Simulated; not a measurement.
# FMn, r2SCAN: a self-consistent calculation at fixed positions

Program: an electronic-structure code (development build), plane waves with its own PAW datasets. The system is an isolated atom, molecule or cluster in a periodic box.

## Input

Lengths are in Å, energies in eV and positions fractional. Keys for the starting density, mixing and convergence are left out.

```yaml
crystal:
  lattice:
    - [11.797834, 0.0, 0.0]
    - [0.0, 10.358799, 0.0]
    - [0.0, 0.0, 10.430083]
  atoms:
    - { symbol: F, position: [0.343991, 0.9807, 0.80728] }
    - { symbol: Mn, position: [0.460785, 0.140182, 0.813593] }
kpoints:
  mp_grid: { grid: [1, 1, 1], shift: [0.0, 0.0, 0.0] }
magnetization:
  spin_polarized: false
scf:
  occupations: { method: fermi_dirac }
  lower_state_search: "off"
hamiltonian:
  pseudopotentials: { kind: paw }
  xc: r2scan
basis:
  ecutwfc: 500
```

## Result

- Free energy: -4705.9315 eV per cell, -2352.9658 eV per atom (its zero depends on the PAW datasets)
- Energy extrapolated to zero smearing: -4705.9240 eV per cell
- Valence electrons: 22
- k-points at the start of the run: 1
- Spin: not polarised

Electrons near each atom are the smooth valence density's integral over a sphere (radii in Å: F 0.96, Mn 1.40). The spheres may overlap, only waves up to 11 Å⁻¹ are summed, and the values aren't ionic charges.

| Atom | Electrons |
|---|---|
| F 1 | 6.60 |
| Mn 2 | 13.69 |

Long-wave Fourier components of the smooth valence density, as its integral over the cell times exp(-iG·r), in electrons:

| h k l | d, Å | Re | Im |
|---|---|---|---|
| 1 0 0 | 11.798 | -17.8 | -9.60 |
| 0 0 1 | 10.430 | 8.00 | 19.7 |
| 0 1 0 | 10.359 | 16.2 | -9.89 |
| 1 0 1 | 7.814 | 2.13 | -19.3 |
| 1 0 -1 | 7.814 | -15.2 | 12.5 |
| 1 1 0 | 7.784 | -14.4 | 1.68 |
| 1 -1 0 | 7.784 | -10.5 | -17.7 |
| 0 1 1 | 7.350 | 14.7 | 10.9 |
| 0 1 -1 | 7.350 | -2.93 | -18.3 |
| 1 1 1 | 6.238 | -6.69 | -12.0 |
| 1 1 -1 | 6.238 | -3.92 | 13.7 |
| 1 -1 1 | 6.238 | 12.1 | -15.9 |
| 1 -1 -1 | 6.238 | -19.7 | 3.00 |
| 2 0 0 | 5.899 | 8.91 | 12.7 |

This state isn't known to be the ground state.
